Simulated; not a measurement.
# SbBa2O6Nd, a composed functional: a self-consistent calculation at fixed positions

Program: an electronic-structure code (development build), plane waves with its own PAW datasets. The cell matches entry 1535906 of the Crystallography Open Database, at 0.973 times its volume per atom.

## Input

Lengths are in Å, energies in eV and positions fractional. Keys for the starting density, mixing and convergence are left out.

```yaml
crystal:
  lattice:
    - [0.0, 4.233505, 4.233505]
    - [4.233505, 0.0, 4.233505]
    - [4.233505, 4.233505, 0.0]
  atoms:
    - { symbol: Sb, position: [0.0, 0.0, 0.0] }
    - { symbol: Ba, position: [0.25, 0.25, 0.25] }
    - { symbol: Ba, position: [0.75, 0.75, 0.75] }
    - { symbol: O, position: [0.765, 0.235, 0.235] }
    - { symbol: O, position: [0.235, 0.765, 0.235] }
    - { symbol: O, position: [0.235, 0.765, 0.765] }
    - { symbol: O, position: [0.765, 0.235, 0.765] }
    - { symbol: O, position: [0.235, 0.235, 0.765] }
    - { symbol: O, position: [0.765, 0.765, 0.235] }
    - { symbol: Nd, position: [0.5, 0.5, 0.5] }
kpoints:
  mp_grid: { grid: [4, 4, 4], shift: [0.0, 0.0, 0.0] }
magnetization:
  spin_polarized: false
scf:
  occupations: { method: fermi_dirac }
  lower_state_search: "off"
hamiltonian:
  pseudopotentials: { kind: paw }
  xc: { exchange: { b88: 0.22, pbe: 0.78 }, correlation: pbe }
basis:
  ecutwfc: 420
```

## Result

- Free energy: -29150.6266 eV per cell, -2915.0627 eV per atom (its zero depends on the PAW datasets)
- Energy extrapolated to zero smearing: -29150.3251 eV per cell
- Valence electrons: 85
- k-points at the start of the run: 8
- Spin: not polarised

Electrons near each atom are the smooth valence density's integral over a sphere (radii in Å: Sb 1.40, Ba 1.40, O 0.95, Nd 1.40). The spheres may overlap, only waves up to 11 Å⁻¹ are summed, and the values aren't ionic charges.

| Atom | Electrons |
|---|---|
| Sb 1 | 14.01 |
| Ba 2 | 7.36 |
| Ba 3 | 7.36 |
| O 4 | 5.72 |
| O 5 | 5.72 |
| O 6 | 5.72 |
| O 7 | 5.72 |
| O 8 | 5.72 |
| O 9 | 5.72 |
| Nd 10 | 11.89 |

Long-wave Fourier components of the smooth valence density, as its integral over the cell times exp(-iG·r), in electrons:

| h k l | d, Å | Re | Im |
|---|---|---|---|
| 0 0 1 | 4.888 | 4.65 | 0.00 |
| 0 1 0 | 4.888 | 4.65 | 0.00 |
| 1 0 0 | 4.888 | 4.65 | 0.00 |
| 1 1 1 | 4.888 | 4.65 | 0.00 |
| 0 1 1 | 4.234 | 19.8 | 0.00 |
| 1 0 1 | 4.234 | 19.8 | 0.00 |
| 1 1 0 | 4.234 | 19.8 | 0.00 |
| 0 1 -1 | 2.994 | 13.3 | 0.00 |
| 1 0 -1 | 2.994 | 13.3 | 0.00 |
| 1 1 2 | 2.994 | 13.3 | 0.00 |
| 1 2 1 | 2.994 | 13.3 | 0.00 |
| 1 -1 0 | 2.994 | 13.3 | 0.00 |
| 2 1 1 | 2.994 | 13.3 | 0.00 |
| 0 1 2 | 2.553 | 1.65 | 0.00 |

This state isn't known to be the ground state.
